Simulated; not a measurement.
# Sb4Pr2Pd2, r2SCAN +U: a self-consistent calculation at fixed positions

Program: an electronic-structure code (development build), plane waves with its own PAW datasets. The cell is strained, with displaced atoms. It was generated, and needn't be a real material.

## Input

Lengths are in Å, energies in eV and positions fractional. Keys for the starting density, mixing and convergence are left out.

```yaml
crystal:
  lattice:
    - [4.537217, -0.026716, 0.013854]
    - [-0.026716, 4.510322, -0.08653]
    - [0.030389, -0.18981, 9.962663]
  atoms:
    - { symbol: Sb, position: [0.769096, 0.242126, 0.510904] }
    - { symbol: Sb, position: [0.248516, 0.749832, 0.49033] }
    - { symbol: Sb, position: [0.256686, 0.25, 0.668323] }
    - { symbol: Sb, position: [0.729777, 0.736541, 0.345305] }
    - { symbol: Pr, position: [0.25318, 0.20958, 0.272082] }
    - { symbol: Pr, position: [0.736351, 0.714879, 0.737642] }
    - { symbol: Pd, position: [0.779879, 0.25585, 0.983274] }
    - { symbol: Pd, position: [0.285784, 0.769548, 0.998773] }
kpoints:
  mp_grid: { grid: [4, 4, 2], shift: [0.5, 0.0, 0.5] }
magnetization:
  spin_polarized: false
scf:
  occupations: { method: fermi_dirac }
hamiltonian:
  pseudopotentials: { kind: paw }
  xc: r2scan
  hubbard:
    projectors: all-electron-ortho-atomic
    sites: [{ species: Pd, l: d, u_eff: 2.24 }]
basis:
  ecutwfc: 500
```

## Result

- Free energy: -53858.6984 eV per cell, -6732.3373 eV per atom (its zero depends on the PAW datasets)
- Energy extrapolated to zero smearing: -53858.3828 eV per cell
- Valence electrons: 122
- k-points at the start of the run: 16
- Spin: not polarised

Electrons near each atom are the smooth valence density's integral over a sphere (radii in Å: Sb 1.40, Pr 1.40, Pd 1.40). The spheres may overlap, only waves up to 11 Å⁻¹ are summed, and the values aren't ionic charges.

| Atom | Electrons |
|---|---|
| Sb 1 | 13.47 |
| Sb 2 | 13.49 |
| Sb 3 | 13.32 |
| Sb 4 | 13.39 |
| Pr 5 | 10.45 |
| Pr 6 | 10.43 |
| Pd 7 | 17.04 |
| Pd 8 | 17.04 |

Eigenvalues of the Hubbard occupation matrices (for one spin):

- Pd 7 4d: 0.94 0.95 0.96 0.96 0.98
- Pd 8 4d: 0.93 0.95 0.96 0.96 0.98

Long-wave Fourier components of the smooth valence density, as its integral over the cell times exp(-iG·r), in electrons:

| h k l | d, Å | Re | Im |
|---|---|---|---|
| 0 0 1 | 9.957 | -11.2 | 2.78 |
| 0 0 2 | 4.979 | 25.8 | 5.29 |
| 1 0 0 | 4.537 | -1.94 | -0.10 |
| 0 1 0 | 4.508 | 1.12 | -0.07 |
| 0 1 -1 | 4.167 | -5.07 | 2.69 |
| 1 0 1 | 4.138 | -0.79 | 0.43 |
| 1 0 -1 | 4.120 | -0.99 | -0.70 |
| 0 1 1 | 4.049 | 7.32 | -3.28 |
| 0 1 -2 | 3.407 | 16.2 | 1.63 |
| 1 0 2 | 3.363 | -12.0 | 0.66 |
| 1 0 -2 | 3.344 | 16.2 | 1.48 |
| 0 0 3 | 3.319 | 29.1 | 1.55 |
| 0 1 2 | 3.280 | -12.4 | 1.33 |
| 1 -1 0 | 3.216 | -12.4 | 2.11 |

This state isn't known to be the ground state.
